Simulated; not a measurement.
# Cd3Y3La3, a composed functional: a self-consistent calculation at fixed positions

Program: an electronic-structure code (development build), plane waves with its own PAW datasets. The cell is a known structure type with other elements put in, then strained and with its atoms displaced. It was generated, and needn't be a real material.

## Input

Lengths are in Å, energies in eV and positions fractional. Keys for the starting density, mixing and convergence are left out.

```yaml
crystal:
  lattice:
    - [3.945622, 6.839228, 0.034282]
    - [-4.319568, 7.055126, -0.057929]
    - [0.048779, -0.007222, 4.328962]
  atoms:
    - { symbol: Cd, position: [0.743239, 0.25374, 0.510392] }
    - { symbol: Cd, position: [0.246508, 0.010153, 0.497845] }
    - { symbol: Cd, position: [0.004773, 0.754299, 0.517666] }
    - { symbol: "Y", position: [0.998731, 0.995904, 0.998476] }
    - { symbol: La, position: [0.414263, 0.591615, 0.981409] }
    - { symbol: La, position: [0.585295, 0.002936, 0.999911] }
    - { symbol: La, position: [0.007931, 0.403182, 0.004755] }
    - { symbol: "Y", position: [0.669556, 0.674553, 0.508395] }
    - { symbol: "Y", position: [0.329697, 0.327043, 0.506162] }
kpoints:
  mp_grid: { grid: [3, 3, 4], shift: [0.0, 0.5, 0.0] }
magnetization:
  spin_polarized: false
scf:
  occupations: { method: fermi_dirac }
  lower_state_search: "off"
hamiltonian:
  pseudopotentials: { kind: paw }
  xc: { exchange: r2scan, correlation: pbe }
basis:
  ecutwfc: 500
```

## Result

- Free energy: -55172.3688 eV per cell, -6130.2632 eV per atom (its zero depends on the PAW datasets)
- Energy extrapolated to zero smearing: -55172.2328 eV per cell
- Valence electrons: 126
- k-points at the start of the run: 19
- Spin: not polarised

Electrons near each atom are the smooth valence density's integral over a sphere (radii in Å: Cd 1.40, Y 1.40, La 1.40). The spheres may overlap, only waves up to 11 Å⁻¹ are summed, and the values aren't ionic charges.

| Atom | Electrons |
|---|---|
| Cd 1 | 18.86 |
| Cd 2 | 18.91 |
| Cd 3 | 18.89 |
| Y 4 | 8.96 |
| La 5 | 8.28 |
| La 6 | 8.30 |
| La 7 | 8.30 |
| Y 8 | 8.99 |
| Y 9 | 9.03 |

Long-wave Fourier components of the smooth valence density, as its integral over the cell times exp(-iG·r), in electrons:

| h k l | d, Å | Re | Im |
|---|---|---|---|
| 0 1 0 | 7.266 | 13.3 | -1.32 |
| 1 1 0 | 6.940 | 11.4 | 0.33 |
| 1 0 0 | 6.935 | 11.9 | -0.98 |
| 0 0 1 | 4.328 | -36.8 | 3.96 |
| 1 2 0 | 4.130 | -4.38 | -17.9 |
| 1 -1 0 | 4.127 | -0.93 | -20.9 |
| 2 1 0 | 3.948 | -2.43 | 21.2 |
| 0 1 -1 | 3.753 | -5.32 | 1.72 |
| 1 0 1 | 3.701 | -7.10 | 1.03 |
| 0 1 1 | 3.685 | -7.77 | 0.15 |
| 1 1 -1 | 3.677 | -3.89 | -1.81 |
| 1 1 1 | 3.668 | -7.68 | 1.39 |
| 1 0 -1 | 3.643 | -5.24 | -0.42 |
| 0 2 0 | 3.633 | -7.00 | -0.04 |

This state isn't known to be the ground state.
